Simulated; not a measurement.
# O4H4Li4, RPBE: a self-consistent calculation at fixed positions

Program: an electronic-structure code (development build), plane waves with its own PAW datasets. The cell is a slab in vacuum. It was generated, and needn't be a real material.

## Input

Lengths are in Å, energies in eV and positions fractional. Keys for the starting density, mixing and convergence are left out.

```yaml
crystal:
  lattice:
    - [3.418154, 0.0, 0.0]
    - [0.083745, 3.466342, 0.0]
    - [0.0, 0.0, 24.6437849]
  atoms:
    - { symbol: O, position: [0.033135, 0.527141, 0.48202722] }
    - { symbol: O, position: [0.058743, 0.554778, 0.65508545] }
    - { symbol: O, position: [0.520459, 0.007809, 0.4151814] }
    - { symbol: O, position: [0.544437, 0.043104, 0.58741791] }
    - { symbol: H, position: [0.001915, 0.502907, 0.34491455] }
    - { symbol: H, position: [0.037943, 0.539111, 0.51856212] }
    - { symbol: H, position: [0.507508, 0.016009, 0.37708692] }
    - { symbol: H, position: [0.527137, 0.037057, 0.5506698] }
    - { symbol: Li, position: [0.016205, 0.024893, 0.44726034] }
    - { symbol: Li, position: [0.047649, 0.052643, 0.6210732] }
    - { symbol: Li, position: [0.52121, 0.515358, 0.44803334] }
    - { symbol: Li, position: [0.54918, 0.549797, 0.62115785] }
kpoints:
  mp_grid: { grid: [5, 5, 1], shift: [0.5, 0.0, 0.0] }
magnetization:
  spin_polarized: false
scf:
  occupations: { method: fermi_dirac }
  lower_state_search: "off"
hamiltonian:
  pseudopotentials: { kind: paw }
  xc: rpbe
efield:
  axis: 3
  dipole_correction: true
  amplitude: -0.083
basis:
  ecutwfc: 420
```

## Result

- Free energy: -3164.3033 eV per cell, -263.6919 eV per atom (its zero depends on the PAW datasets)
- Energy extrapolated to zero smearing: -3164.1688 eV per cell
- Valence electrons: 40
- k-points at the start of the run: 13
- Spin: not polarised

Electrons near each atom are the smooth valence density's integral over a sphere (radii in Å: O 0.95, H 0.66, Li 1.40). The spheres may overlap, only waves up to 11 Å⁻¹ are summed, and the values aren't ionic charges.

| Atom | Electrons |
|---|---|
| O 1 | 5.97 |
| O 2 | 5.45 |
| O 3 | 5.91 |
| O 4 | 5.94 |
| H 5 | 0.44 |
| H 6 | 1.26 |
| H 7 | 1.13 |
| H 8 | 1.24 |
| Li 9 | 4.08 |
| Li 10 | 4.02 |
| Li 11 | 4.09 |
| Li 12 | 4.03 |

Long-wave Fourier components of the smooth valence density, as its integral over the cell times exp(-iG·r), in electrons:

| h k l | d, Å | Re | Im |
|---|---|---|---|
| 0 0 1 | 24.644 | -32.6 | 5.47 |
| 0 0 2 | 12.322 | 15.3 | -5.40 |
| 0 0 3 | 8.215 | 1.50 | -1.04 |
| 0 0 4 | 6.161 | -9.59 | 9.42 |
| 0 0 5 | 4.929 | 8.38 | -14.0 |
| 0 0 6 | 4.107 | -3.21 | 12.5 |
| 0 0 7 | 3.521 | -0.33 | -7.00 |
| 0 1 0 | 3.466 | 0.10 | 0.73 |
| 0 1 1 | 3.433 | -1.57 | -3.25 |
| 0 1 -1 | 3.433 | -0.15 | 2.72 |
| 1 0 0 | 3.417 | -0.15 | -0.72 |
| 1 0 1 | 3.385 | 1.84 | 3.15 |
| 1 0 -1 | 3.385 | -0.05 | -2.65 |
| 0 1 2 | 3.337 | 1.96 | 2.37 |

This state isn't known to be the ground state.
